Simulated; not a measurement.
# Sb2Pd2, a composed functional: a self-consistent calculation at fixed positions

Program: an electronic-structure code (development build), plane waves with its own PAW datasets. The cell is strained, with displaced atoms. It was generated, and needn't be a real material.

## Input

Lengths are in Å, energies in eV and positions fractional. Keys for the starting density, mixing and convergence are left out.

```yaml
crystal:
  lattice:
    - [1.986239, 3.677631, -0.018891]
    - [-2.106373, 3.74699, -0.090423]
    - [0.098136, -0.086585, 5.623087]
  atoms:
    - { symbol: Sb, position: [0.343666, 0.301881, 0.243244], spin: 0.0 }
    - { symbol: Sb, position: [0.654886, 0.696941, 0.770891], spin: 0.0 }
    - { symbol: Pd, position: [0.009501, 0.011005, 0.986407], spin: 1.0 }
    - { symbol: Pd, position: [0.054245, 0.975616, 0.49138], spin: 1.0 }
kpoints:
  mp_grid: { grid: [3, 3, 2], shift: [0, 0, 0] }
magnetization:
  spin_polarized: true
scf:
  occupations: { method: gaussian, width: 0.031 }
hamiltonian:
  pseudopotentials: { kind: paw }
  xc:
    exchange: pbe
    correlation: pbe
    exx: { coeff: 0.472, omega: 0.312 }
basis:
  ecutwfc: 420
```

## Result

The hybrid ran on the mesh above. Its free energy and density were then corrected to a 5×5×3 mesh, by adding the change that a PBE run showed between the two meshes.

- Free energy: -26942.3279 eV per cell, -6735.5820 eV per atom (its zero depends on the PAW datasets)
- Valence electrons: 66
- k-points at the start of the run: 10
- Spin: collinear, with every site's spin moment under 0.01 μB

Electrons near each atom are the smooth valence density's integral over a sphere (radii in Å: Sb 1.40, Pd 1.40). The spheres may overlap, only waves up to 11 Å⁻¹ are summed, and the values aren't ionic charges.

| Atom | Electrons |
|---|---|
| Sb 1 | 13.01 |
| Sb 2 | 13.05 |
| Pd 3 | 17.54 |
| Pd 4 | 17.41 |

Long-wave Fourier components of the smooth valence density, as its integral over the cell times exp(-iG·r), in electrons:

| h k l | d, Å | Re | Im |
|---|---|---|---|
| 0 0 1 | 5.619 | 2.12 | 0.40 |
| 1 1 0 | 3.709 | 14.2 | -4.36 |
| 0 1 0 | 3.631 | 19.9 | 1.09 |
| 1 0 0 | 3.533 | 14.3 | -5.24 |
| 1 1 -1 | 3.138 | -15.4 | -0.48 |
| 0 1 -1 | 3.114 | 16.5 | -2.27 |
| 1 1 1 | 3.055 | 13.3 | 0.57 |
| 1 0 1 | 3.012 | -15.0 | 4.27 |
| 0 1 1 | 2.990 | -16.8 | -1.53 |
| 1 0 -1 | 2.970 | 14.3 | 3.46 |
| 0 0 2 | 2.809 | 5.58 | 4.57 |
| 1 1 -2 | 2.272 | 23.0 | -4.62 |
| 0 1 -2 | 2.272 | 23.9 | -1.09 |
| 1 0 2 | 2.216 | 22.2 | -1.49 |

This state isn't known to be the ground state.
